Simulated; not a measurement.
# Zn2S2, r2SCAN: a self-consistent calculation at fixed positions

Program: an electronic-structure code (development build), plane waves with its own PAW datasets. The cell is a known structure type with other elements put in, at an estimated volume. It was generated, and needn't be a real material.

## Input

Lengths are in Å, energies in eV and positions fractional. Keys for the starting density, mixing and convergence are left out.

```yaml
crystal:
  lattice:
    - [1.897884, 3.287231, 0.0]
    - [-1.897884, 3.287231, 0.0]
    - [0.0, 0.0, 6.194736]
  atoms:
    - { symbol: Zn, position: [0.66667, 0.66666, 0.0] }
    - { symbol: Zn, position: [0.33334, 0.33333, 0.5] }
    - { symbol: S, position: [0.66667, 0.66666, 0.375] }
    - { symbol: S, position: [0.33334, 0.33333, 0.875] }
kpoints:
  mp_grid: { grid: [6, 6, 3], shift: [0.0, 0.0, 0.0] }
magnetization:
  spin_polarized: false
scf:
  occupations: { method: fermi_dirac }
  lower_state_search: "off"
hamiltonian:
  pseudopotentials: { kind: paw }
  xc: r2scan
basis:
  ecutwfc: 500
```

## Result

- Free energy: -8466.8816 eV per cell, -2116.7204 eV per atom (its zero depends on the PAW datasets)
- Energy extrapolated to zero smearing: -8466.8816 eV per cell
- Valence electrons: 36
- k-points at the start of the run: 14
- Spin: not polarised

Electrons near each atom are the smooth valence density's integral over a sphere (radii in Å: Zn 1.40, S 1.32). The spheres may overlap, only waves up to 11 Å⁻¹ are summed, and the values aren't ionic charges.

| Atom | Electrons |
|---|---|
| Zn 1 | 11.52 |
| Zn 2 | 11.52 |
| S 3 | 5.49 |
| S 4 | 5.49 |

Long-wave Fourier components of the smooth valence density, as its integral over the cell times exp(-iG·r), in electrons:

| h k l | d, Å | Re | Im |
|---|---|---|---|
| 0 1 0 | 3.287 | -11.9 | 0.00 |
| 1 0 0 | 3.287 | -11.9 | 0.00 |
| 1 1 0 | 3.287 | -11.9 | 0.00 |
| 0 0 2 | 3.097 | 17.1 | 5.63 |
| 0 1 1 | 2.904 | 3.07 | 11.3 |
| 0 1 -1 | 2.904 | -3.07 | 11.3 |
| 1 0 1 | 2.904 | 3.07 | 11.3 |
| 1 0 -1 | 2.904 | -3.07 | 11.3 |
| 1 1 1 | 2.904 | -3.07 | -11.3 |
| 1 1 -1 | 2.904 | 3.07 | -11.3 |
| 0 1 2 | 2.254 | -7.06 | -1.29 |
| 0 1 -2 | 2.254 | -7.06 | 1.29 |
| 1 0 2 | 2.254 | -7.06 | -1.29 |
| 1 0 -2 | 2.254 | -7.06 | 1.29 |

This state isn't known to be the ground state.
